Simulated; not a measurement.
# Cu4NiSi2SSe6, PBE +U: a self-consistent calculation at fixed positions

Program: an electronic-structure code (development build), plane waves with its own PAW datasets. The cell is a crystal's, with a point defect. It was generated, and needn't be a real material.

## Input

Lengths are in Å, energies in eV and positions fractional. Keys for the starting density, mixing and convergence are left out.

```yaml
crystal:
  lattice:
    - [-0.012247, 5.480993, -0.001591]
    - [6.078408, -2.753809, -0.014046]
    - [1.322209, -0.000437, -8.345994]
  atoms:
    - { symbol: Cu, position: [0.70533, 0.38431, 0.871919], spin: 1.0 }
    - { symbol: Cu, position: [0.281639, 0.571337, 0.145165], spin: 1.0 }
    - { symbol: Ni, position: [0.99237, 0.99059, 0.022246], spin: 2.0 }
    - { symbol: Cu, position: [0.171, 0.282092, 0.567965], spin: 1.0 }
    - { symbol: Cu, position: [0.873382, 0.717447, 0.448745], spin: 1.0 }
    - { symbol: Si, position: [0.413402, 0.840171, 0.71482], spin: 0.0 }
    - { symbol: Si, position: [0.568802, 0.140512, 0.279893], spin: 0.0 }
    - { symbol: S, position: [0.06158, 0.571285, 0.655315], spin: 0.0 }
    - { symbol: Se, position: [0.510818, 0.413379, 0.340963], spin: 0.0 }
    - { symbol: Se, position: [0.336992, 0.137621, 0.775539], spin: 0.0 }
    - { symbol: Se, position: [0.202693, 0.893764, 0.192258], spin: 0.0 }
    - { symbol: Se, position: [0.603338, 0.742384, 0.884079], spin: 0.0 }
    - { symbol: Se, position: [0.866764, 0.290071, 0.072826], spin: 0.0 }
    - { symbol: Se, position: [0.745516, 0.013576, 0.489617], spin: 0.0 }
kpoints:
  mp_grid: { grid: [4, 3, 2], shift: [0.5, 0.5, 0.5] }
magnetization:
  spin_polarized: true
scf:
  occupations: { method: gaussian, width: 0.2938 }
hamiltonian:
  pseudopotentials: { kind: paw }
  xc: pbe
  hubbard:
    projectors: all-electron-ortho-atomic
    sites:
      - { species: Cu, l: d, u_eff: 5.48 }
      - { species: Ni, l: d, u_eff: 6.52 }
basis:
  ecutwfc: 420
```

## Result

- Free energy: -67326.0869 eV per cell, -4809.0062 eV per atom (its zero depends on the PAW datasets)
- Energy extrapolated to zero smearing: -67325.9851 eV per cell
- Valence electrons: 204
- k-points at the start of the run: 12
- Spin: collinear

Electrons near each atom are the smooth valence density's integral over a sphere (radii in Å: Cu 1.40, Ni 1.38, Si 1.40, S 1.32, Se 1.40). The spheres may overlap, only waves up to 11 Å⁻¹ are summed, and the values aren't ionic charges. The spin moments are the program's own, from other spheres that don't overlap.

| Atom | Electrons | Spin moment, μB |
|---|---|---|
| Cu 1 | 19.02 | 0.00 |
| Cu 2 | 18.52 | 0.00 |
| Ni 3 | 17.81 | 0.89 |
| Cu 4 | 18.69 | -0.01 |
| Cu 5 | 18.57 | 0.00 |
| Si 6 | 4.17 | 0.00 |
| Si 7 | 4.15 | 0.00 |
| S 8 | 5.46 | -0.01 |
| Se 9 | 15.33 | 0.00 |
| Se 10 | 15.31 | -0.01 |
| Se 11 | 15.54 | -0.01 |
| Se 12 | 15.42 | 0.00 |
| Se 13 | 15.54 | 0.00 |
| Se 14 | 15.27 | 0.00 |

Long-wave Fourier components of the smooth valence density, as its integral over the cell times exp(-iG·r), in electrons:

| h k l | d, Å | Re | Im |
|---|---|---|---|
| 0 0 1 | 8.343 | 12.0 | -6.94 |
| 0 1 0 | 5.995 | -2.45 | -11.0 |
| 0 1 1 | 5.282 | 18.3 | 6.09 |
| 1 -1 0 | 4.993 | 23.9 | -5.76 |
| 1 0 0 | 4.976 | 9.00 | 3.87 |
| 0 1 -1 | 4.539 | -18.0 | -5.18 |
| 1 -1 -1 | 4.414 | -23.3 | -4.69 |
| 1 0 1 | 4.405 | -13.0 | -10.5 |
| 0 0 2 | 4.171 | 23.7 | 1.54 |
| 1 -1 1 | 4.166 | -14.2 | 5.73 |
| 1 0 -1 | 4.154 | 9.70 | 9.77 |
| 0 1 2 | 3.712 | 3.87 | -8.62 |
| 1 -1 -2 | 3.310 | -17.8 | 9.76 |
| 1 0 2 | 3.307 | -13.5 | 2.19 |

This state isn't known to be the ground state.
